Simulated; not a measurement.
# RbI4As3, r2SCAN: a self-consistent calculation at fixed positions

Program: an electronic-structure code (development build), plane waves with its own PAW datasets. The cell is a known structure type with other elements put in, then strained and with its atoms displaced. It was generated, and needn't be a real material.

## Input

Lengths are in Å, energies in eV and positions fractional. Keys for the starting density, mixing and convergence are left out.

```yaml
crystal:
  lattice:
    - [5.009694, -0.071308, -0.010991]
    - [-2.566602, 4.396808, -0.010158]
    - [-2.555678, 1.439631, 13.306342]
  atoms:
    - { symbol: Rb, position: [0.514728, 0.569545, 0.48852] }
    - { symbol: I, position: [0.176773, 0.957088, 0.276106] }
    - { symbol: I, position: [0.888431, 0.06599, 0.727734] }
    - { symbol: I, position: [0.316377, 0.66467, 0.895876] }
    - { symbol: I, position: [0.674562, 0.294137, 0.101279] }
    - { symbol: As, position: [0.171128, 0.74519, 0.713958] }
    - { symbol: As, position: [0.77977, 0.259291, 0.300475] }
    - { symbol: As, position: [0.019203, 0.015368, 0.977539] }
kpoints:
  mp_grid: { grid: [4, 4, 2], shift: [0.0, 0.0, 0.5] }
magnetization:
  spin_polarized: false
scf:
  occupations: { method: fermi_dirac, width: 0.0256 }
  lower_state_search: "off"
hamiltonian:
  pseudopotentials: { kind: paw }
  xc: r2scan
basis:
  ecutwfc: 500
```

## Result

- Free energy: -47980.2463 eV per cell, -5997.5308 eV per atom (its zero depends on the PAW datasets)
- Energy extrapolated to zero smearing: -47980.2362 eV per cell
- Valence electrons: 122
- k-points at the start of the run: 16
- Spin: not polarised

Electrons near each atom are the smooth valence density's integral over a sphere (radii in Å: Rb 1.40, I 1.40, As 1.40). The spheres may overlap, only waves up to 11 Å⁻¹ are summed, and the values aren't ionic charges.

| Atom | Electrons |
|---|---|
| Rb 1 | 7.43 |
| I 2 | 15.11 |
| I 3 | 15.08 |
| I 4 | 15.08 |
| I 5 | 15.04 |
| As 6 | 13.98 |
| As 7 | 13.93 |
| As 8 | 13.63 |

Long-wave Fourier components of the smooth valence density, as its integral over the cell times exp(-iG·r), in electrons:

| h k l | d, Å | Re | Im |
|---|---|---|---|
| 0 0 1 | 13.306 | 19.5 | 2.08 |
| 0 0 2 | 6.653 | -23.4 | 7.76 |
| 0 0 3 | 4.435 | 25.3 | 0.48 |
| 1 -1 -1 | 4.371 | 26.7 | -6.36 |
| 0 1 0 | 4.337 | 19.9 | -1.82 |
| 1 -1 0 | 4.294 | -13.9 | -1.60 |
| 1 0 0 | 4.262 | 18.6 | -3.05 |
| 0 1 1 | 4.253 | -22.4 | -3.67 |
| 1 0 -1 | 4.201 | -11.6 | -12.5 |
| 1 -1 -2 | 4.024 | 37.2 | 3.43 |
| 0 1 -1 | 4.006 | 33.0 | -3.36 |
| 1 0 1 | 3.931 | 19.9 | 6.97 |
| 1 -1 1 | 3.851 | -28.2 | 6.29 |
| 0 1 2 | 3.814 | -28.6 | 1.13 |

This state isn't known to be the ground state.
